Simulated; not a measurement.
# Zr2Zn, r2SCAN +U: a self-consistent calculation at fixed positions

Program: an electronic-structure code (development build), plane waves with its own PAW datasets. The cell is a known structure type with other elements put in, then strained and with its atoms displaced. It was generated, and needn't be a real material.

## Input

Lengths are in Å, energies in eV and positions fractional. Keys for the starting density, mixing and convergence are left out.

```yaml
crystal:
  lattice:
    - [0.001041, 3.174296, -0.003375]
    - [3.154457, 0.001041, -0.00888]
    - [1.594166, 1.593907, -5.870752]
  atoms:
    - { symbol: Zr, position: [0.320163, 0.335935, 0.348379] }
    - { symbol: Zr, position: [0.668695, 0.65927, 0.656316] }
    - { symbol: Zn, position: [0.998475, 0.00727, 0.99207] }
kpoints:
  mp_grid: { grid: [6, 6, 3], shift: [0.5, 0.0, 0.5] }
magnetization:
  spin_polarized: false
scf:
  occupations: { method: fermi_dirac }
  lower_state_search: "off"
hamiltonian:
  pseudopotentials: { kind: paw }
  xc: r2scan
  hubbard:
    projectors: all-electron-ortho-atomic
    sites: [{ species: Zr, l: d, u_eff: 3.71 }]
basis:
  ecutwfc: 500
```

## Result

- Free energy: -11707.4648 eV per cell, -3902.4883 eV per atom (its zero depends on the PAW datasets)
- Energy extrapolated to zero smearing: -11707.4281 eV per cell
- Valence electrons: 36
- k-points at the start of the run: 54
- Spin: not polarised

Electrons near each atom are the smooth valence density's integral over a sphere (radii in Å: Zr 1.40, Zn 1.40). The spheres may overlap, only waves up to 11 Å⁻¹ are summed, and the values aren't ionic charges.

| Atom | Electrons |
|---|---|
| Zr 1 | 10.16 |
| Zr 2 | 10.17 |
| Zn 3 | 11.34 |

Eigenvalues of the Hubbard occupation matrices (for one spin):

- Zr 1 4d: 0.29 0.30 0.33 0.34 0.37
- Zr 2 4d: 0.29 0.31 0.34 0.35 0.37

Long-wave Fourier components of the smooth valence density, as its integral over the cell times exp(-iG·r), in electrons:

| h k l | d, Å | Re | Im |
|---|---|---|---|
| 0 0 1 | 5.864 | -0.30 | 0.71 |
| 1 0 1 | 3.066 | 2.93 | 0.39 |
| 1 0 0 | 3.062 | 3.12 | -0.10 |
| 0 1 1 | 3.050 | 3.80 | 0.02 |
| 0 1 0 | 3.042 | 2.28 | -0.48 |
| 0 0 2 | 2.932 | 4.40 | 0.95 |
| 1 0 2 | 2.467 | 16.4 | 0.86 |
| 1 0 -1 | 2.462 | 16.3 | 0.14 |
| 0 1 2 | 2.462 | 16.2 | 0.28 |
| 0 1 -1 | 2.448 | 16.3 | -0.44 |
| 1 1 1 | 2.238 | 14.6 | 0.36 |
| 1 -1 0 | 2.237 | 14.6 | 0.54 |
| 1 1 2 | 2.095 | 2.42 | 0.33 |
| 1 -1 -1 | 2.092 | 2.35 | -0.11 |

This state isn't known to be the ground state.
